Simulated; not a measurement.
# Au4, a composed functional: a self-consistent calculation at fixed positions

Program: an electronic-structure code (development build), plane waves with its own PAW datasets. The system is an isolated atom, molecule or cluster in a periodic box.

## Input

Lengths are in Å, energies in eV and positions fractional. Keys for the starting density, mixing and convergence are left out.

```yaml
crystal:
  lattice:
    - [19.955719, 0.0, 0.0]
    - [0.0, 19.955719, 0.0]
    - [0.0, 0.0, 19.955719]
  atoms:
    - { symbol: Au, position: [0.5, 0.5, 0.5] }
    - { symbol: Au, position: [0.5, 0.5, 0.639792206] }
    - { symbol: Au, position: [0.5, 0.5, 0.360207794] }
    - { symbol: Au, position: [0.5, 0.5, 0.220415589] }
kpoints:
  mp_grid: { grid: [1, 1, 1], shift: [0.0, 0.0, 0.0] }
magnetization:
  spin_polarized: false
scf:
  occupations: { method: fermi_dirac, width: 0.073 }
  lower_state_search: "off"
hamiltonian:
  pseudopotentials: { kind: paw }
  xc: { exchange: { b88: 0.31, rpbe: 0.69 }, correlation: lda }
basis:
  ecutwfc: 420
```

## Result

- Free energy: -53057.0525 eV per cell, -13264.2631 eV per atom (its zero depends on the PAW datasets)
- Energy extrapolated to zero smearing: -53057.0477 eV per cell
- Valence electrons: 76
- k-points at the start of the run: 1
- Spin: not polarised

Electrons near each atom are the smooth valence density's integral over a sphere (radii in Å: Au 1.40). The spheres may overlap, only waves up to 11 Å⁻¹ are summed, and the values aren't ionic charges.

| Atom | Electrons |
|---|---|
| Au 1 | 17.63 |
| Au 2 | 17.58 |
| Au 3 | 17.63 |
| Au 4 | 17.58 |

Long-wave Fourier components of the smooth valence density, as its integral over the cell times exp(-iG·r), in electrons:

| h k l | d, Å | Re | Im |
|---|---|---|---|
| 0 0 1 | 19.956 | -39.4 | -18.5 |
| 0 1 0 | 19.956 | -75.0 | 0.00 |
| 1 0 0 | 19.956 | -75.0 | 0.00 |
| 0 1 1 | 14.111 | 38.9 | 18.3 |
| 0 1 -1 | 14.111 | 38.9 | -18.3 |
| 1 0 1 | 14.111 | 38.9 | 18.3 |
| 1 0 -1 | 14.111 | 38.9 | -18.3 |
| 1 1 0 | 14.111 | 74.2 | 0.00 |
| 1 -1 0 | 14.111 | 74.2 | 0.00 |
| 1 1 1 | 11.521 | -38.4 | -18.0 |
| 1 1 -1 | 11.521 | -38.4 | 18.0 |
| 1 -1 1 | 11.521 | -38.4 | -18.0 |
| 1 -1 -1 | 11.521 | -38.4 | 18.0 |
| 0 0 2 | 9.978 | -5.40 | -6.51 |

This state isn't known to be the ground state.
